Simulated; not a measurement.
# K2OsBr6, r2SCAN: a self-consistent calculation at fixed positions

Program: an electronic-structure code (development build), plane waves with its own PAW datasets. The cell is a known structure type with other elements put in, at an estimated volume. It was generated, and needn't be a real material.

## Input

Lengths are in Å, energies in eV and positions fractional. Keys for the starting density, mixing and convergence are left out.

```yaml
crystal:
  lattice:
    - [0.0, 5.037688, 5.037688]
    - [5.037688, 0.0, 5.037688]
    - [5.037688, 5.037688, 0.0]
  atoms:
    - { symbol: K, position: [0.25, 0.25, 0.25] }
    - { symbol: K, position: [0.75, 0.75, 0.75] }
    - { symbol: Os, position: [0.0, 0.0, 0.0] }
    - { symbol: Br, position: [0.757, 0.243, 0.243] }
    - { symbol: Br, position: [0.243, 0.757, 0.243] }
    - { symbol: Br, position: [0.243, 0.757, 0.757] }
    - { symbol: Br, position: [0.757, 0.243, 0.757] }
    - { symbol: Br, position: [0.243, 0.243, 0.757] }
    - { symbol: Br, position: [0.757, 0.757, 0.243] }
kpoints:
  mp_grid: { grid: [3, 3, 3], shift: [0.0, 0.0, 0.0] }
magnetization:
  spin_polarized: false
scf:
  occupations: { method: gaussian, width: 0.0811 }
  lower_state_search: "off"
hamiltonian:
  pseudopotentials: { kind: paw }
  xc: r2scan
basis:
  ecutwfc: 500
```

## Result

- Free energy: -31248.7448 eV per cell, -3472.0828 eV per atom (its zero depends on the PAW datasets)
- Energy extrapolated to zero smearing: -31248.7211 eV per cell
- Valence electrons: 76
- k-points at the start of the run: 4
- Spin: not polarised

Electrons near each atom are the smooth valence density's integral over a sphere (radii in Å: K 1.40, Os 1.40, Br 1.40). The spheres may overlap, only waves up to 11 Å⁻¹ are summed, and the values aren't ionic charges.

| Atom | Electrons |
|---|---|
| K 1 | 7.79 |
| K 2 | 7.79 |
| Os 3 | 14.90 |
| Br 4 | 6.17 |
| Br 5 | 6.17 |
| Br 6 | 6.17 |
| Br 7 | 6.17 |
| Br 8 | 6.17 |
| Br 9 | 6.17 |

Long-wave Fourier components of the smooth valence density, as its integral over the cell times exp(-iG·r), in electrons:

| h k l | d, Å | Re | Im |
|---|---|---|---|
| 0 0 1 | 5.817 | 14.9 | 0.00 |
| 0 1 0 | 5.817 | 14.9 | 0.00 |
| 1 0 0 | 5.817 | 14.9 | 0.00 |
| 1 1 1 | 5.817 | 14.9 | 0.00 |
| 0 1 1 | 5.038 | 9.12 | 0.00 |
| 1 0 1 | 5.038 | 9.12 | 0.00 |
| 1 1 0 | 5.038 | 9.12 | 0.00 |
| 0 1 -1 | 3.562 | 14.4 | 0.00 |
| 1 0 -1 | 3.562 | 14.4 | 0.00 |
| 1 1 2 | 3.562 | 14.4 | 0.00 |
| 1 2 1 | 3.562 | 14.4 | 0.00 |
| 1 -1 0 | 3.562 | 14.4 | 0.00 |
| 2 1 1 | 3.562 | 14.4 | 0.00 |
| 0 1 2 | 3.038 | 8.90 | 0.00 |

This state isn't known to be the ground state.
